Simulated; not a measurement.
# Tm4Se2C4, r2SCAN: a self-consistent calculation at fixed positions

Program: an electronic-structure code (development build), plane waves with its own PAW datasets. The cell is a known structure type with other elements put in, at an estimated volume. It was generated, and needn't be a real material.

## Input

Lengths are in Å, energies in eV and positions fractional. Keys for the starting density, mixing and convergence are left out.

```yaml
crystal:
  lattice:
    - [1.88897879, 3.27180997, 0.0]
    - [-1.88897879, 3.27180997, 6.59201649]
    - [3.77795758, 0.0, 6.59201649]
  atoms:
    - { symbol: Tm, position: [0.355, 0.3117, 0.9783], spin: 2.0 }
    - { symbol: Tm, position: [0.855, 0.8117, 0.4783], spin: -2.0 }
    - { symbol: Tm, position: [0.145, 0.1883, 0.5217], spin: 2.0 }
    - { symbol: Tm, position: [0.645, 0.6883, 0.0217], spin: -2.0 }
    - { symbol: Se, position: [0.0, 0.0, 0.0] }
    - { symbol: Se, position: [0.5, 0.5, 0.5] }
    - { symbol: C, position: [0.18, 0.4867, 0.1533] }
    - { symbol: C, position: [0.68, 0.9867, 0.6533] }
    - { symbol: C, position: [0.32, 0.0133, 0.3467] }
    - { symbol: C, position: [0.82, 0.5133, 0.8467] }
kpoints:
  mp_grid: { grid: [5, 3, 3], shift: [0.5, 0.0, 0.0] }
magnetization:
  spin_polarized: true
scf:
  occupations: { method: fermi_dirac }
hamiltonian:
  pseudopotentials: { kind: paw }
  xc: r2scan
total_charge: -2
basis:
  ecutwfc: 500
```

## Result

- Free energy: -63627.2948 eV per cell, -6362.7295 eV per atom (its zero depends on the PAW datasets)
- Energy extrapolated to zero smearing: -63627.1903 eV per cell
- Valence electrons: 142
- k-points at the start of the run: 23
- Spin: collinear
- Total spin moment of the cell: about 0.0 μB

Electrons near each atom are the smooth valence density's integral over a sphere (radii in Å: Tm 1.40, Se 1.40, C 1.06). The spheres may overlap, only waves up to 11 Å⁻¹ are summed, and the values aren't ionic charges. The spin moments are the program's own, from other spheres that don't overlap.

| Atom | Electrons | Spin moment, μB |
|---|---|---|
| Tm 1 | 21.28 | 1.78 |
| Tm 2 | 21.28 | -1.78 |
| Tm 3 | 21.28 | 1.78 |
| Tm 4 | 21.28 | -1.78 |
| Se 5 | 15.29 | 0.00 |
| Se 6 | 15.29 | 0.00 |
| C 7 | 3.80 | -0.11 |
| C 8 | 3.80 | 0.11 |
| C 9 | 3.80 | -0.11 |
| C 10 | 3.80 | 0.11 |

Long-wave Fourier components of the smooth valence density, as its integral over the cell times exp(-iG·r), in electrons:

| h k l | d, Å | Re | Im |
|---|---|---|---|
| 0 1 1 | 6.592 | -0.87 | 0.00 |
| 0 2 2 | 3.296 | -36.6 | 0.00 |
| 1 1 0 | 3.272 | -15.1 | 0.00 |
| 1 0 1 | 3.272 | -15.1 | 0.00 |
| 0 1 -1 | 3.272 | -15.2 | 0.00 |
| 1 2 1 | 2.931 | 77.8 | 0.00 |
| 1 1 2 | 2.931 | -13.1 | 0.00 |
| 1 0 -1 | 2.931 | -13.1 | 0.00 |
| 1 -1 0 | 2.931 | 77.8 | 0.00 |
| 0 0 2 | 2.931 | 77.8 | 0.00 |
| 0 2 0 | 2.931 | -13.1 | 0.00 |
| 1 3 2 | 2.322 | 25.4 | 0.00 |
| 1 2 3 | 2.322 | 57.9 | 0.00 |
| 1 -2 -1 | 2.322 | 25.4 | 0.00 |

This state isn't known to be the ground state. An open f shell has many self-consistent states, and a run often ends in a higher one.
